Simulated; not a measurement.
# O6Cu3LuBa2, PBE: a self-consistent calculation at fixed positions

Program: an electronic-structure code (development build), plane waves with its own PAW datasets. The cell is a slab in vacuum. It was generated, and needn't be a real material.

## Input

Lengths are in Å, energies in eV and positions fractional. Keys for the starting density, mixing and convergence are left out.

```yaml
crystal:
  lattice:
    - [12.033123, 0.0, 0.0]
    - [-0.248557, 3.805688, 0.0]
    - [0.0, 0.0, 18.29078343]
  atoms:
    - { symbol: O, position: [0.159073, 0.011136, 0.55419522] }
    - { symbol: O, position: [0.854787, 0.023882, 0.55060749] }
    - { symbol: Cu, position: [0.364428, 0.040264, 0.54965112] }
    - { symbol: Cu, position: [0.617943, 0.051125, 0.54777986] }
    - { symbol: Lu, position: [0.499588, 0.534331, 0.44299097] }
    - { symbol: Ba, position: [0.196092, 0.491796, 0.44794876] }
    - { symbol: Ba, position: [0.799313, 0.480438, 0.45026688] }
    - { symbol: Cu, position: [0.008427, 0.04034, 0.55700903] }
    - { symbol: O, position: [0.36558, 0.998584, 0.45376525] }
    - { symbol: O, position: [0.380511, 0.532045, 0.55445689] }
    - { symbol: O, position: [0.621695, 0.986547, 0.44776357] }
    - { symbol: O, position: [0.611431, 0.530805, 0.55178129] }
kpoints:
  mp_grid: { grid: [2, 5, 1], shift: [0.5, 0.0, 0.0] }
magnetization:
  spin_polarized: false
scf:
  occupations: { method: fermi_dirac }
hamiltonian:
  pseudopotentials: { kind: paw }
  xc: pbe
basis:
  ecutwfc: 420
```

## Result

- Free energy: -49910.7925 eV per cell, -4159.2327 eV per atom (its zero depends on the PAW datasets)
- Energy extrapolated to zero smearing: -49910.6396 eV per cell
- Valence electrons: 138
- k-points at the start of the run: 5
- Spin: not polarised

Electrons near each atom are the smooth valence density's integral over a sphere (radii in Å: O 0.95, Cu 1.40, Lu 1.40, Ba 1.40). The spheres may overlap, only waves up to 11 Å⁻¹ are summed, and the values aren't ionic charges.

| Atom | Electrons |
|---|---|
| O 1 | 5.52 |
| O 2 | 5.51 |
| Cu 3 | 19.22 |
| Cu 4 | 19.08 |
| Lu 5 | 22.82 |
| Ba 6 | 7.36 |
| Ba 7 | 7.39 |
| Cu 8 | 18.88 |
| O 9 | 5.65 |
| O 10 | 5.57 |
| O 11 | 5.65 |
| O 12 | 5.60 |

Long-wave Fourier components of the smooth valence density, as its integral over the cell times exp(-iG·r), in electrons:

| h k l | d, Å | Re | Im |
|---|---|---|---|
| 0 0 1 | 18.291 | -129 | 7.79 |
| 1 0 0 | 12.008 | -36.0 | -3.25 |
| 1 0 1 | 10.038 | 35.2 | 10.2 |
| 1 0 -1 | 10.038 | 32.8 | -4.25 |
| 0 0 2 | 9.145 | 104 | -15.3 |
| 1 0 2 | 7.276 | -30.3 | -15.1 |
| 1 0 -2 | 7.276 | -26.1 | 10.8 |
| 0 0 3 | 6.097 | -68.3 | 21.8 |
| 2 0 0 | 6.004 | 24.2 | -1.81 |
| 2 0 1 | 5.704 | -22.5 | 2.57 |
| 2 0 -1 | 5.704 | -22.5 | 0.71 |
| 1 0 3 | 5.436 | 22.4 | 17.3 |
| 1 0 -3 | 5.436 | 17.1 | -15.2 |
| 2 0 2 | 5.019 | 17.5 | -2.75 |

This state isn't known to be the ground state.
